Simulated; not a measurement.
# Cd2Gd2, PBE: a self-consistent calculation at fixed positions

Program: an electronic-structure code (development build), plane waves with its own PAW datasets. The cell is a known structure type with other elements put in, at an estimated volume. It was generated, and needn't be a real material.

## Input

Lengths are in Å, energies in eV and positions fractional. Keys for the starting density, mixing and convergence are left out.

```yaml
crystal:
  lattice:
    - [0.0, 2.82710946, 2.82710946]
    - [5.65421892, 0.0, 5.65421892]
    - [2.82710946, 2.82710946, 0.0]
  atoms:
    - { symbol: Cd, position: [0.0, 0.0, 0.0] }
    - { symbol: Cd, position: [0.0, 0.5, 0.0] }
    - { symbol: Gd, position: [0.5, 0.25, 0.5] }
    - { symbol: Gd, position: [0.5, 0.75, 0.5] }
kpoints:
  mp_grid: { grid: [6, 3, 6], shift: [0.0, 0.0, 0.0] }
magnetization:
  spin_polarized: true
scf:
  occupations: { method: gaussian, width: 0.1155 }
hamiltonian:
  pseudopotentials: { kind: paw }
  xc: pbe
basis:
  ecutwfc: 420
```

## Result

- Free energy: -35171.1086 eV per cell, -8792.7772 eV per atom (its zero depends on the PAW datasets)
- Energy extrapolated to zero smearing: -35171.0909 eV per cell
- Valence electrons: 76
- k-points at the start of the run: 56 (the crystal's symmetry wasn't imposed)
- Spin: collinear
- Total spin moment of the cell: about 16.2 μB

Electrons near each atom are the smooth valence density's integral over a sphere (radii in Å: Cd 1.40, Gd 1.40). The spheres may overlap, only waves up to 11 Å⁻¹ are summed, and the values aren't ionic charges. The spin moments are the program's own, from other spheres that don't overlap.

| Atom | Electrons | Spin moment, μB |
|---|---|---|
| Cd 1 | 19.13 | 0.14 |
| Cd 2 | 19.13 | 0.14 |
| Gd 3 | 15.94 | 7.24 |
| Gd 4 | 15.94 | 7.24 |

Long-wave Fourier components of the smooth valence density, as its integral over the cell times exp(-iG·r), in electrons:

| h k l | d, Å | Re | Im |
|---|---|---|---|
| 1 2 1 | 3.264 | 6.08 | 0.00 |
| 0 0 1 | 3.264 | 6.08 | 0.00 |
| 0 2 0 | 3.264 | 6.08 | 0.00 |
| 1 0 0 | 3.264 | 6.08 | 0.00 |
| 0 2 1 | 2.827 | 45.3 | 0.00 |
| 1 0 1 | 2.827 | 45.3 | 0.00 |
| 1 2 0 | 2.827 | 45.3 | 0.00 |
| 1 2 2 | 1.999 | 31.4 | 0.00 |
| 1 -2 0 | 1.999 | 31.4 | 0.00 |
| 0 2 -1 | 1.999 | 31.4 | 0.00 |
| 1 0 -1 | 1.999 | 31.4 | 0.00 |
| 1 4 1 | 1.999 | 31.4 | 0.00 |
| 2 2 1 | 1.999 | 31.4 | 0.00 |
| 0 4 1 | 1.705 | 4.87 | 0.00 |

This state isn't known to be the ground state.
